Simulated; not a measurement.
# C2H8N4O2, PBE: a self-consistent calculation at fixed positions

Program: an electronic-structure code (development build), plane waves with its own PAW datasets. The cell is a slab in vacuum. It was generated, and needn't be a real material.

## Input

Lengths are in Å, energies in eV and positions fractional. Keys for the starting density, mixing and convergence are left out.

```yaml
crystal:
  lattice:
    - [5.743612, 0.0, 0.0]
    - [0.223164, -5.695143, 0.0]
    - [0.0, 0.0, 22.58161441]
  atoms:
    - { symbol: C, position: [0.507975, 0.991824, 0.41385322] }
    - { symbol: C, position: [0.012289, 0.491925, 0.48793623] }
    - { symbol: H, position: [0.748908, 0.238418, 0.40445341] }
    - { symbol: H, position: [0.750493, 0.751683, 0.49648271] }
    - { symbol: H, position: [0.249523, 0.730232, 0.40661016] }
    - { symbol: H, position: [0.249299, 0.23849, 0.49871486] }
    - { symbol: H, position: [0.659732, 0.132004, 0.5499766] }
    - { symbol: H, position: [0.864537, 0.639639, 0.5685569] }
    - { symbol: H, position: [0.35467, 0.842746, 0.55346648] }
    - { symbol: H, position: [0.143907, 0.354682, 0.56957587] }
    - { symbol: "N", position: [0.630613, 0.151151, 0.59437797] }
    - { symbol: "N", position: [0.854179, 0.63382, 0.52191824] }
    - { symbol: "N", position: [0.366068, 0.850119, 0.5955466] }
    - { symbol: "N", position: [0.156723, 0.354086, 0.51992027] }
    - { symbol: O, position: [0.505177, 0.989781, 0.47486891] }
    - { symbol: O, position: [0.004989, 0.507991, 0.43474106] }
kpoints:
  mp_grid: { grid: [3, 3, 1], shift: [0.5, 0.5, 0.0] }
magnetization:
  spin_polarized: false
scf:
  occupations: { method: fermi_dirac }
hamiltonian:
  pseudopotentials: { kind: paw }
  xc: pbe
basis:
  ecutwfc: 420
```

## Result

- Free energy: -3284.1356 eV per cell, -205.2585 eV per atom (its zero depends on the PAW datasets)
- Energy extrapolated to zero smearing: -3284.0820 eV per cell
- Valence electrons: 48
- k-points at the start of the run: 5
- Spin: not polarised

Electrons near each atom are the smooth valence density's integral over a sphere (radii in Å: C 1.06, H 0.66, N 1.02, O 0.95). The spheres may overlap, only waves up to 11 Å⁻¹ are summed, and the values aren't ionic charges.

| Atom | Electrons |
|---|---|
| C 1 | 3.61 |
| C 2 | 5.71 |
| H 3 | 0.42 |
| H 4 | 0.88 |
| H 5 | 0.39 |
| H 6 | 1.06 |
| H 7 | 0.97 |
| H 8 | 0.87 |
| H 9 | 1.10 |
| H 10 | 0.76 |
| N 11 | 4.48 |
| N 12 | 5.44 |
| N 13 | 4.56 |
| N 14 | 5.59 |
| O 15 | 5.68 |
| O 16 | 5.97 |

Long-wave Fourier components of the smooth valence density, as its integral over the cell times exp(-iG·r), in electrons:

| h k l | d, Å | Re | Im |
|---|---|---|---|
| 0 0 1 | 22.582 | -43.9 | 1.60 |
| 0 0 2 | 11.291 | 33.2 | -2.30 |
| 0 0 3 | 7.527 | -19.5 | 1.67 |
| 1 0 0 | 5.739 | -0.86 | -0.26 |
| 0 1 0 | 5.695 | -0.43 | 0.47 |
| 0 0 4 | 5.645 | 7.09 | 0.01 |
| 1 0 1 | 5.562 | -0.11 | -2.34 |
| 1 0 -1 | 5.562 | -0.33 | 2.84 |
| 0 1 1 | 5.522 | 1.51 | 1.70 |
| 0 1 -1 | 5.522 | 1.18 | -2.50 |
| 1 0 2 | 5.116 | 2.76 | 3.86 |
| 1 0 -2 | 5.116 | 3.04 | -4.32 |
| 0 1 2 | 5.085 | -3.93 | -3.07 |
| 0 1 -2 | 5.085 | -3.28 | 3.51 |

This state isn't known to be the ground state.
